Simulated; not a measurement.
# Cl, r2SCAN: a self-consistent calculation at fixed positions

Program: an electronic-structure code (development build), plane waves with its own PAW datasets. The system is an isolated atom, molecule or cluster in a periodic box.

## Input

Lengths are in Å, energies in eV and positions fractional. Keys for the starting density, mixing and convergence are left out.

```yaml
crystal:
  lattice:
    - [9.369381, 0.0, 0.0]
    - [0.0, 9.369381, 0.0]
    - [0.0, 0.0, 9.369381]
  atoms:
    - { symbol: Cl, position: [0.5, 0.5, 0.5], spin: 1.0 }
kpoints:
  mp_grid: { grid: [1, 1, 1], shift: [0.0, 0.0, 0.0] }
magnetization:
  spin_polarized: true
scf:
  occupations: { method: gaussian, width: 0.1627 }
hamiltonian:
  pseudopotentials: { kind: paw }
  xc: r2scan
basis:
  ecutwfc: 500
```

## Result

- Free energy: -1082.2199 eV per cell, -1082.2199 eV per atom (its zero depends on the PAW datasets)
- Energy extrapolated to zero smearing: -1082.2199 eV per cell
- Valence electrons: 7
- k-points at the start of the run: 1 (the crystal's symmetry wasn't imposed)
- Spin: collinear
- Total spin moment of the cell: about 1.0 μB

Electrons near each atom are the smooth valence density's integral over a sphere (radii in Å: Cl 1.28). The spheres may overlap, only waves up to 11 Å⁻¹ are summed, and the values aren't ionic charges. The spin moments are the program's own, from other spheres that don't overlap.

| Atom | Electrons | Spin moment, μB |
|---|---|---|
| Cl 1 | 5.83 | 1.00 |

Long-wave Fourier components of the smooth valence density, as its integral over the cell times exp(-iG·r), in electrons:

| h k l | d, Å | Re | Im |
|---|---|---|---|
| 0 0 1 | 9.369 | -6.50 | 0.00 |
| 0 1 0 | 9.369 | -6.50 | 0.00 |
| 1 0 0 | 9.369 | -6.45 | 0.00 |
| 0 1 1 | 6.625 | 5.95 | 0.00 |
| 0 1 -1 | 6.625 | 6.12 | 0.00 |
| 1 0 1 | 6.625 | 5.99 | 0.00 |
| 1 0 -1 | 6.625 | 5.99 | 0.00 |
| 1 1 0 | 6.625 | 5.99 | 0.00 |
| 1 -1 0 | 6.625 | 5.99 | 0.00 |
| 1 1 1 | 5.409 | -5.49 | 0.00 |
| 1 1 -1 | 5.409 | -5.65 | 0.00 |
| 1 -1 1 | 5.409 | -5.65 | 0.00 |
| 1 -1 -1 | 5.409 | -5.49 | 0.00 |
| 0 0 2 | 4.685 | 5.22 | 0.00 |

This state isn't known to be the ground state.
